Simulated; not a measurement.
# Ca4Sb4In4, r2SCAN: a self-consistent calculation at fixed positions

Program: an electronic-structure code (development build), plane waves with its own PAW datasets. The cell is a known structure type with other elements put in, at an estimated volume, with no exact symmetry. It was generated, and needn't be a real material.

## Input

Lengths are in Å, energies in eV and positions fractional. Keys for the starting density, mixing and convergence are left out.

```yaml
crystal:
  lattice:
    - [8.05503538, -0.01258226, 0.00574912]
    - [-0.00749223, 4.81933396, 0.00493964]
    - [0.00626085, 0.00903347, 8.71664254]
  atoms:
    - { symbol: Ca, position: [0.024013, 0.285569, 0.685645] }
    - { symbol: Ca, position: [0.468396, 0.734281, 0.233153] }
    - { symbol: Ca, position: [0.524199, 0.26491, 0.775205] }
    - { symbol: Ca, position: [0.954779, 0.700747, 0.292754] }
    - { symbol: Sb, position: [0.249495, 0.262254, 0.391008] }
    - { symbol: Sb, position: [0.216911, 0.765612, 0.90136] }
    - { symbol: Sb, position: [0.785938, 0.23316, 0.113253] }
    - { symbol: Sb, position: [0.722853, 0.746578, 0.600119] }
    - { symbol: In, position: [0.133551, 0.248287, 0.069064] }
    - { symbol: In, position: [0.352475, 0.70514, 0.586831] }
    - { symbol: In, position: [0.636198, 0.295126, 0.444536] }
    - { symbol: In, position: [0.847857, 0.836981, 0.987394] }
kpoints:
  mp_grid: { grid: [3, 4, 2], shift: [0.0, 0.0, 0.0] }
magnetization:
  spin_polarized: false
scf:
  occupations: { method: methfessel_paxton, width: 0.0877 }
  lower_state_search: "off"
hamiltonian:
  pseudopotentials: { kind: paw }
  xc: r2scan
basis:
  ecutwfc: 500
```

## Result

- Free energy: -55732.5788 eV per cell, -4644.3816 eV per atom (its zero depends on the PAW datasets)
- Energy extrapolated to zero smearing: -55732.5788 eV per cell
- Valence electrons: 152
- k-points at the start of the run: 14
- Spin: not polarised

Electrons near each atom are the smooth valence density's integral over a sphere (radii in Å: Ca 1.40, Sb 1.40, In 1.40). The spheres may overlap, only waves up to 11 Å⁻¹ are summed, and the values aren't ionic charges.

| Atom | Electrons |
|---|---|
| Ca 1 | 8.35 |
| Ca 2 | 8.38 |
| Ca 3 | 8.41 |
| Ca 4 | 8.48 |
| Sb 5 | 13.20 |
| Sb 6 | 13.16 |
| Sb 7 | 13.46 |
| Sb 8 | 13.22 |
| In 9 | 11.58 |
| In 10 | 11.57 |
| In 11 | 11.62 |
| In 12 | 11.84 |

Long-wave Fourier components of the smooth valence density, as its integral over the cell times exp(-iG·r), in electrons:

| h k l | d, Å | Re | Im |
|---|---|---|---|
| 0 0 1 | 8.717 | -2.48 | -4.06 |
| 1 0 0 | 8.055 | 3.33 | 0.83 |
| 1 0 1 | 5.920 | 28.0 | -5.27 |
| 1 0 -1 | 5.912 | 20.6 | 5.53 |
| 0 1 0 | 4.819 | -4.51 | -1.56 |
| 0 0 2 | 4.358 | 14.2 | -9.22 |
| 0 1 1 | 4.221 | 0.01 | 1.99 |
| 0 1 -1 | 4.214 | 27.1 | 0.24 |
| 1 -1 0 | 4.141 | 4.99 | 7.94 |
| 1 1 0 | 4.130 | 4.03 | 0.95 |
| 2 0 0 | 4.027 | -24.2 | -1.85 |
| 1 0 2 | 3.836 | 26.2 | 0.03 |
| 1 0 -2 | 3.831 | -15.9 | 6.97 |
| 1 -1 -1 | 3.742 | -8.37 | 5.71 |

This state isn't known to be the ground state.
